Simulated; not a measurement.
# Ca4OIn2, PBE: a self-consistent calculation at fixed positions

Program: an electronic-structure code (development build), plane waves with its own PAW datasets. The cell is a known structure type with other elements put in, then strained and with its atoms displaced. It was generated, and needn't be a real material.

## Input

Lengths are in Å, energies in eV and positions fractional. Keys for the starting density, mixing and convergence are left out.

```yaml
crystal:
  lattice:
    - [-0.041209, 4.55715, 0.000858]
    - [4.57313, -0.041209, 0.022744]
    - [2.226226, 2.256471, -7.763372]
  atoms:
    - { symbol: Ca, position: [0.529978, 0.992928, 0.970063] }
    - { symbol: Ca, position: [0.012622, 0.485136, 0.001385] }
    - { symbol: Ca, position: [0.331949, 0.335461, 0.342686] }
    - { symbol: Ca, position: [0.688534, 0.656689, 0.672187] }
    - { symbol: O, position: [0.499688, 0.503423, 0.001906] }
    - { symbol: In, position: [0.143621, 0.130953, 0.73257] }
    - { symbol: In, position: [0.867068, 0.889508, 0.27085] }
kpoints:
  mp_grid: { grid: [4, 4, 3], shift: [0.0, 0.0, 0.0] }
magnetization:
  spin_polarized: false
scf:
  occupations: { method: gaussian, width: 0.04 }
  lower_state_search: "off"
hamiltonian:
  pseudopotentials: { kind: paw }
  xc: pbe
total_charge: -1
basis:
  ecutwfc: 420
```

## Result

- Free energy: -19024.8997 eV per cell, -2717.8428 eV per atom (its zero depends on the PAW datasets)
- Energy extrapolated to zero smearing: -19024.8955 eV per cell
- Valence electrons: 73
- k-points at the start of the run: 26
- Spin: not polarised

Electrons near each atom are the smooth valence density's integral over a sphere (radii in Å: Ca 1.40, O 0.95, In 1.40). The spheres may overlap, only waves up to 11 Å⁻¹ are summed, and the values aren't ionic charges.

| Atom | Electrons |
|---|---|
| Ca 1 | 8.82 |
| Ca 2 | 8.81 |
| Ca 3 | 8.50 |
| Ca 4 | 8.55 |
| O 5 | 5.70 |
| In 6 | 11.76 |
| In 7 | 11.66 |

Long-wave Fourier components of the smooth valence density, as its integral over the cell times exp(-iG·r), in electrons:

| h k l | d, Å | Re | Im |
|---|---|---|---|
| 0 0 1 | 7.775 | 11.6 | 2.01 |
| 0 1 0 | 4.399 | 1.39 | -1.37 |
| 0 1 1 | 4.375 | -0.31 | 0.52 |
| 1 0 0 | 4.373 | 1.31 | 0.75 |
| 1 0 1 | 4.372 | 0.22 | -0.30 |
| 0 0 2 | 3.887 | -6.22 | 3.24 |
| 0 1 -1 | 3.446 | -5.54 | 0.10 |
| 1 0 -1 | 3.423 | -6.20 | 1.85 |
| 1 0 2 | 3.421 | -6.19 | -2.83 |
| 0 1 2 | 3.412 | -7.66 | 2.73 |
| 1 -1 0 | 3.257 | 20.8 | 2.00 |
| 1 1 1 | 3.199 | 20.3 | -3.18 |
| 1 -1 1 | 3.011 | -11.3 | 1.99 |
| 1 -1 -1 | 2.997 | -16.2 | 3.52 |

This state isn't known to be the ground state.
